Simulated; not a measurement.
# H4PtNa2, a composed functional: a self-consistent calculation at fixed positions

Program: an electronic-structure code (development build), plane waves with its own PAW datasets. The cell is strained, with displaced atoms. It was generated, and needn't be a real material.

## Input

Lengths are in Å, energies in eV and positions fractional. Keys for the starting density, mixing and convergence are left out.

```yaml
crystal:
  lattice:
    - [-2.704938, 2.710548, 3.488646]
    - [2.711502, -2.71105, 3.494122]
    - [2.715815, 2.721927, -3.489035]
  atoms:
    - { symbol: H, position: [0.208985, 0.214412, 0.408771] }
    - { symbol: H, position: [0.216155, 0.814223, 0.04345] }
    - { symbol: H, position: [0.776644, 0.800466, 0.589938] }
    - { symbol: H, position: [0.731565, 0.198157, 0.982645] }
    - { symbol: Pt, position: [0.022167, 0.004725, 0.986067] }
    - { symbol: Na, position: [0.737336, 0.236583, 0.475336] }
    - { symbol: Na, position: [0.222542, 0.759475, 0.514882] }
kpoints:
  mp_grid: { grid: [4, 4, 5], shift: [0.5, 0.0, 0.5] }
magnetization:
  spin_polarized: false
scf:
  occupations: { method: cold, width: 0.0243 }
  lower_state_search: "off"
hamiltonian:
  pseudopotentials: { kind: paw }
  xc: { exchange: { rpw86: 0.42, b88: 0.58 }, correlation: pbe }
basis:
  ecutwfc: 420
```

## Result

- Free energy: -15627.8668 eV per cell, -2232.5524 eV per atom (its zero depends on the PAW datasets)
- Energy extrapolated to zero smearing: -15627.8668 eV per cell
- Valence electrons: 40
- k-points at the start of the run: 40
- Spin: not polarised

Electrons near each atom are the smooth valence density's integral over a sphere (radii in Å: H 0.66, Pt 1.40, Na 1.40). The spheres may overlap, only waves up to 11 Å⁻¹ are summed, and the values aren't ionic charges.

| Atom | Electrons |
|---|---|
| H 1 | 0.72 |
| H 2 | 0.81 |
| H 3 | 0.78 |
| H 4 | 0.63 |
| Pt 5 | 17.45 |
| Na 6 | 8.21 |
| Na 7 | 8.22 |

Long-wave Fourier components of the smooth valence density, as its integral over the cell times exp(-iG·r), in electrons:

| h k l | d, Å | Re | Im |
|---|---|---|---|
| 0 1 0 | 4.289 | 16.1 | -0.46 |
| 0 1 -1 | 4.288 | 15.5 | -1.69 |
| 1 0 0 | 4.287 | 14.9 | -1.80 |
| 1 0 -1 | 4.281 | 12.0 | -3.25 |
| 0 0 1 | 3.847 | -1.12 | 0.61 |
| 1 -1 0 | 3.832 | -1.14 | -3.33 |
| 1 1 -1 | 3.491 | 1.09 | -4.37 |
| 1 -1 1 | 2.716 | 20.0 | 1.32 |
| 1 -1 -1 | 2.714 | 19.8 | -1.29 |
| 1 1 0 | 2.587 | 21.5 | 0.36 |
| 1 1 -2 | 2.584 | 20.9 | -1.80 |
| 0 2 -1 | 2.583 | 21.7 | -1.48 |
| 2 0 -1 | 2.579 | 20.5 | -0.99 |
| 1 0 1 | 2.298 | 7.83 | -0.33 |

This state isn't known to be the ground state.
